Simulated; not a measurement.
# N8Be4Si4, a composed functional: a self-consistent calculation at fixed positions

Program: an electronic-structure code (development build), plane waves with its own PAW datasets. The cell is strained, with displaced atoms. It was generated, and needn't be a real material.

## Input

Lengths are in Å, energies in eV and positions fractional. Keys for the starting density, mixing and convergence are left out.

```yaml
crystal:
  lattice:
    - [4.912818, 0.029668, 0.011545]
    - [0.034258, 6.078329, -0.086093]
    - [0.010842, -0.070019, 4.544422]
  atoms:
    - { symbol: "N", position: [0.094118, 0.110159, 0.397783] }
    - { symbol: "N", position: [0.939363, 0.87597, 0.879871] }
    - { symbol: "N", position: [0.4307, 0.620339, 0.863937] }
    - { symbol: "N", position: [0.598367, 0.3911, 0.374629] }
    - { symbol: Be, position: [0.068847, 0.64142, 0.995474] }
    - { symbol: Be, position: [0.919151, 0.385524, 0.489265] }
    - { symbol: Be, position: [0.416711, 0.127691, 0.481985] }
    - { symbol: Be, position: [0.581097, 0.890463, 0.997694] }
    - { symbol: "N", position: [0.089228, 0.627825, 0.361425] }
    - { symbol: "N", position: [0.909963, 0.371023, 0.900831] }
    - { symbol: "N", position: [0.420956, 0.131262, 0.882267] }
    - { symbol: "N", position: [0.595969, 0.884435, 0.361997] }
    - { symbol: Si, position: [0.077929, 0.129202, 0.985146] }
    - { symbol: Si, position: [0.935428, 0.872361, 0.535536] }
    - { symbol: Si, position: [0.400378, 0.632584, 0.496733] }
    - { symbol: Si, position: [0.562299, 0.377411, 0.022415] }
kpoints:
  mp_grid: { grid: [4, 3, 4], shift: [0.5, 0.5, 0.0] }
magnetization:
  spin_polarized: false
scf:
  occupations: { method: fermi_dirac, width: 0.1254 }
  lower_state_search: "off"
hamiltonian:
  pseudopotentials: { kind: paw }
  xc:
    exchange: { pbe: { weight: 1.0, kappa: 1.158, mu: 0.2475 } }
    correlation: pbe
basis:
  ecutwfc: 420
```

## Result

- Free energy: -6057.1173 eV per cell, -378.5698 eV per atom (its zero depends on the PAW datasets)
- Energy extrapolated to zero smearing: -6057.1173 eV per cell
- Valence electrons: 64
- k-points at the start of the run: 24
- Spin: not polarised

Electrons near each atom are the smooth valence density's integral over a sphere (radii in Å: N 1.02, Be 1.31, Si 1.40). The spheres may overlap, only waves up to 11 Å⁻¹ are summed, and the values aren't ionic charges.

| Atom | Electrons |
|---|---|
| N 1 | 5.23 |
| N 2 | 5.48 |
| N 3 | 5.28 |
| N 4 | 5.37 |
| Be 5 | 3.42 |
| Be 6 | 3.04 |
| Be 7 | 3.29 |
| Be 8 | 3.24 |
| N 9 | 5.35 |
| N 10 | 5.23 |
| N 11 | 5.29 |
| N 12 | 5.16 |
| Si 13 | 5.42 |
| Si 14 | 5.82 |
| Si 15 | 5.62 |
| Si 16 | 5.87 |

Long-wave Fourier components of the smooth valence density, as the integral over the cell of the density times exp(-iG·r), in electrons:

| h k l | d, Å | Re | Im |
|---|---|---|---|
| 0 1 0 | 6.076 | 0.21 | 0.33 |
| 1 0 0 | 4.912 | 0.26 | -0.27 |
| 0 0 1 | 4.543 | 0.59 | -0.47 |
| 1 1 0 | 3.842 | 3.20 | -0.09 |
| 1 -1 0 | 3.798 | 2.23 | -1.56 |
| 0 1 -1 | 3.691 | -0.64 | -3.16 |
| 0 1 1 | 3.588 | -0.19 | -1.80 |
| 1 0 1 | 3.344 | 0.62 | 0.83 |
| 1 0 -1 | 3.327 | -0.74 | 0.27 |
| 0 2 0 | 3.038 | 1.38 | 0.01 |
| 1 1 -1 | 2.955 | -0.64 | -1.20 |
| 1 -1 1 | 2.947 | -0.80 | 0.69 |
| 1 1 1 | 2.913 | -0.30 | 0.79 |
| 1 -1 -1 | 2.882 | -0.52 | -2.05 |

This state isn't known to be the ground state.
